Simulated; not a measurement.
# Pt6Lu2, r2SCAN0: a self-consistent calculation at fixed positions

Program: an electronic-structure code (development build), plane waves with its own PAW datasets. The cell is strained, with displaced atoms. It was generated, and needn't be a real material.

## Input

Lengths are in Å, energies in eV and positions fractional. Keys for the starting density, mixing and convergence are left out.

```yaml
crystal:
  lattice:
    - [8.202857, -0.013219, -0.101892]
    - [-0.006609, 4.12412, -0.034549]
    - [-0.050946, -0.034549, 4.113106]
  atoms:
    - { symbol: Pt, position: [0.99241, 0.538726, 0.496914] }
    - { symbol: Pt, position: [0.511261, 0.46448, 0.487572] }
    - { symbol: Pt, position: [0.263372, 0.001181, 0.53447] }
    - { symbol: Pt, position: [0.74966, 0.946667, 0.564558] }
    - { symbol: Pt, position: [0.269105, 0.453997, 0.115816] }
    - { symbol: Pt, position: [0.722242, 0.496232, 0.047893] }
    - { symbol: Lu, position: [0.012862, 0.00063, 0.035227] }
    - { symbol: Lu, position: [0.498409, 0.998762, 0.9893] }
kpoints:
  mp_grid: { grid: [1, 3, 3], shift: [0, 0, 0] }
magnetization:
  spin_polarized: false
scf:
  occupations: { method: gaussian, width: 0.2171 }
hamiltonian:
  pseudopotentials: { kind: paw }
  xc: r2scan0
basis:
  ecutwfc: 500
```

## Result

The hybrid ran on the mesh above. Its free energy and density were then corrected to a 3×5×5 mesh, by adding the change that an r2SCAN run showed between the two meshes.

- Free energy: -104684.7712 eV per cell, -13085.5964 eV per atom (its zero depends on the PAW datasets)
- Valence electrons: 158
- k-points at the start of the run: 5
- Spin: not polarised

Electrons near each atom are the smooth valence density's integral over a sphere (radii in Å: Pt 1.40, Lu 1.40). The spheres may overlap, only waves up to 11 Å⁻¹ are summed, and the values aren't ionic charges.

| Atom | Electrons |
|---|---|
| Pt 1 | 17.06 |
| Pt 2 | 17.25 |
| Pt 3 | 17.14 |
| Pt 4 | 17.09 |
| Pt 5 | 17.22 |
| Pt 6 | 17.13 |
| Lu 7 | 22.93 |
| Lu 8 | 23.17 |

Long-wave Fourier components of the smooth valence density, as its integral over the cell times exp(-iG·r), in electrons:

| h k l | d, Å | Re | Im |
|---|---|---|---|
| 1 0 0 | 8.201 | -6.42 | -0.23 |
| 0 1 0 | 4.124 | 13.2 | 0.50 |
| 0 0 1 | 4.112 | 9.53 | -9.12 |
| 2 0 0 | 4.101 | 13.6 | -2.64 |
| 1 0 -1 | 3.713 | 4.45 | 3.36 |
| 1 -1 0 | 3.689 | 10.1 | -10.5 |
| 1 1 0 | 3.679 | -5.08 | 1.95 |
| 1 0 1 | 3.640 | -10.0 | -3.25 |
| 2 0 -1 | 2.940 | 15.3 | -4.94 |
| 0 1 -1 | 2.937 | 20.3 | -20.6 |
| 2 -1 0 | 2.913 | 12.3 | 0.95 |
| 2 1 0 | 2.902 | 12.5 | 1.12 |
| 0 1 1 | 2.887 | 13.0 | 8.70 |
| 2 0 1 | 2.868 | 14.3 | -5.32 |

This state isn't known to be the ground state.
